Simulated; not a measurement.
# Ni2C2O6, PBEsol: a self-consistent calculation at fixed positions

Program: an electronic-structure code (development build), plane waves with its own PAW datasets. The cell is strained, with displaced atoms. It was generated, and needn't be a real material.

## Input

Lengths are in Å, energies in eV and positions fractional. Keys for the starting density, mixing and convergence are left out.

```yaml
crystal:
  lattice:
    - [2.3565, 3.97803, -0.179115]
    - [-2.297371, 3.943891, -0.064747]
    - [-2.439165, 1.152955, 4.93118]
  atoms:
    - { symbol: Ni, position: [0.966378, 0.023602, 0.003636] }
    - { symbol: Ni, position: [0.496428, 0.003654, 0.498377] }
    - { symbol: C, position: [0.232817, 0.504234, 0.751676] }
    - { symbol: C, position: [0.731399, 0.525888, 0.239818] }
    - { symbol: O, position: [0.527294, 0.233278, 0.733644] }
    - { symbol: O, position: [0.213768, 0.797244, 0.724879] }
    - { symbol: O, position: [0.98052, 0.487081, 0.749511] }
    - { symbol: O, position: [0.481361, 0.804145, 0.276859] }
    - { symbol: O, position: [0.754398, 0.213118, 0.244187] }
    - { symbol: O, position: [0.050729, 0.468453, 0.248941] }
kpoints:
  mp_grid: { grid: [5, 5, 4], shift: [0.5, 0.0, 0.0] }
magnetization:
  spin_polarized: false
scf:
  occupations: { method: cold, width: 0.0535 }
  lower_state_search: "off"
hamiltonian:
  pseudopotentials: { kind: paw }
  xc: pbesol
basis:
  ecutwfc: 420
```

## Result

- Free energy: -15461.7549 eV per cell, -1546.1755 eV per atom (its zero depends on the PAW datasets)
- Energy extrapolated to zero smearing: -15461.7553 eV per cell
- Valence electrons: 80
- k-points at the start of the run: 51
- Spin: not polarised

Electrons near each atom are the smooth valence density's integral over a sphere (radii in Å: Ni 1.38, C 1.06, O 0.95). The spheres may overlap, only waves up to 11 Å⁻¹ are summed, and the values aren't ionic charges.

| Atom | Electrons |
|---|---|
| Ni 1 | 17.62 |
| Ni 2 | 18.05 |
| C 3 | 6.19 |
| C 4 | 5.18 |
| O 5 | 5.85 |
| O 6 | 5.97 |
| O 7 | 6.07 |
| O 8 | 5.88 |
| O 9 | 5.81 |
| O 10 | 5.83 |

Long-wave Fourier components of the smooth valence density, as the integral over the cell of the density times exp(-iG·r), in electrons:

| h k l | d, Å | Re | Im |
|---|---|---|---|
| 0 0 1 | 4.903 | -1.85 | -0.47 |
| 1 1 0 | 3.879 | -1.06 | 1.35 |
| 0 1 1 | 3.859 | -1.18 | -4.48 |
| 1 0 0 | 3.817 | 0.76 | 2.19 |
| 1 0 -1 | 3.649 | 19.1 | 2.94 |
| 0 1 0 | 3.489 | 19.1 | -3.67 |
| 1 1 1 | 3.398 | 17.0 | 2.35 |
| 1 1 -1 | 2.779 | 34.8 | 0.01 |
| 0 1 2 | 2.718 | 32.1 | -0.94 |
| 1 0 1 | 2.623 | 34.3 | 4.99 |
| 1 0 -2 | 2.464 | -1.09 | 4.22 |
| 0 0 2 | 2.452 | -1.02 | -1.53 |
| 0 1 -1 | 2.355 | -0.30 | -1.24 |
| 1 -1 -1 | 2.325 | 14.9 | 5.00 |

This state isn't known to be the ground state. Spin polarisation was switched off, and a magnetic state may lie much lower.
